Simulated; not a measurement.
# Cr4O4Br4, PBE: a self-consistent calculation at fixed positions

Program: an electronic-structure code (development build), plane waves with its own PAW datasets. The cell is a slab in vacuum. It was generated, and needn't be a real material.

## Input

Lengths are in Å, energies in eV and positions fractional. Keys for the starting density, mixing and convergence are left out.

```yaml
crystal:
  lattice:
    - [3.80802, 0.0, 0.0]
    - [0.031919, -8.072513, 0.0]
    - [0.0, 0.0, 21.91707051]
  atoms:
    - { symbol: Cr, position: [0.253552, 0.113762, 0.38782555] }
    - { symbol: Cr, position: [0.275902, 0.116722, 0.53794549] }
    - { symbol: Cr, position: [0.764526, 0.908703, 0.46489984] }
    - { symbol: Cr, position: [0.755434, 0.914764, 0.61217445] }
    - { symbol: O, position: [0.264552, 0.97507, 0.46488429] }
    - { symbol: O, position: [0.26957, 0.985042, 0.61081331] }
    - { symbol: O, position: [0.763294, 0.027133, 0.39438984] }
    - { symbol: O, position: [0.78472, 0.04984, 0.53720238] }
    - { symbol: Br, position: [0.241169, 0.329934, 0.46495191] }
    - { symbol: Br, position: [0.249783, 0.34774, 0.60633434] }
    - { symbol: Br, position: [0.75638, 0.697218, 0.39239716] }
    - { symbol: Br, position: [0.767965, 0.701093, 0.53659923] }
kpoints:
  mp_grid: { grid: [5, 3, 1], shift: [0.5, 0.0, 0.0] }
magnetization:
  spin_polarized: false
scf:
  occupations: { method: fermi_dirac, width: 0.0169 }
  lower_state_search: "off"
hamiltonian:
  pseudopotentials: { kind: paw }
  xc: pbe
efield:
  axis: 3
  dipole_correction: true
basis:
  ecutwfc: 420
```

## Result

- Free energy: -26909.8614 eV per cell, -2242.4884 eV per atom (its zero depends on the PAW datasets)
- Energy extrapolated to zero smearing: -26909.8417 eV per cell
- Valence electrons: 108
- k-points at the start of the run: 8
- Spin: not polarised

Electrons near each atom are the smooth valence density's integral over a sphere (radii in Å: Cr 1.40, O 0.95, Br 1.40). The spheres may overlap, only waves up to 11 Å⁻¹ are summed, and the values aren't ionic charges.

| Atom | Electrons |
|---|---|
| Cr 1 | 13.34 |
| Cr 2 | 14.15 |
| Cr 3 | 14.46 |
| Cr 4 | 13.54 |
| O 5 | 5.73 |
| O 6 | 5.66 |
| O 7 | 5.67 |
| O 8 | 5.75 |
| Br 9 | 6.16 |
| Br 10 | 6.07 |
| Br 11 | 6.11 |
| Br 12 | 6.20 |

Long-wave Fourier components of the smooth valence density, as the integral over the cell of the density times exp(-iG·r), in electrons:

| h k l | d, Å | Re | Im |
|---|---|---|---|
| 0 0 1 | 21.917 | -93.3 | 0.50 |
| 0 0 2 | 10.959 | 56.3 | -0.74 |
| 0 1 0 | 8.072 | 53.6 | -3.57 |
| 0 1 1 | 7.575 | -48.4 | 3.39 |
| 0 1 -1 | 7.575 | -44.4 | 2.92 |
| 0 0 3 | 7.306 | -14.5 | 0.64 |
| 0 1 2 | 6.499 | 30.4 | -2.29 |
| 0 1 -2 | 6.499 | 25.7 | -1.83 |
| 0 0 4 | 5.479 | -14.7 | -0.30 |
| 0 1 3 | 5.417 | -6.98 | 0.59 |
| 0 1 -3 | 5.417 | -6.93 | 0.81 |
| 0 1 4 | 4.534 | -12.8 | 1.09 |
| 0 1 -4 | 4.534 | -3.39 | -0.20 |
| 0 0 5 | 4.383 | 22.8 | -0.01 |

This state isn't known to be the ground state. Spin polarisation was switched off, and a magnetic state may lie much lower.
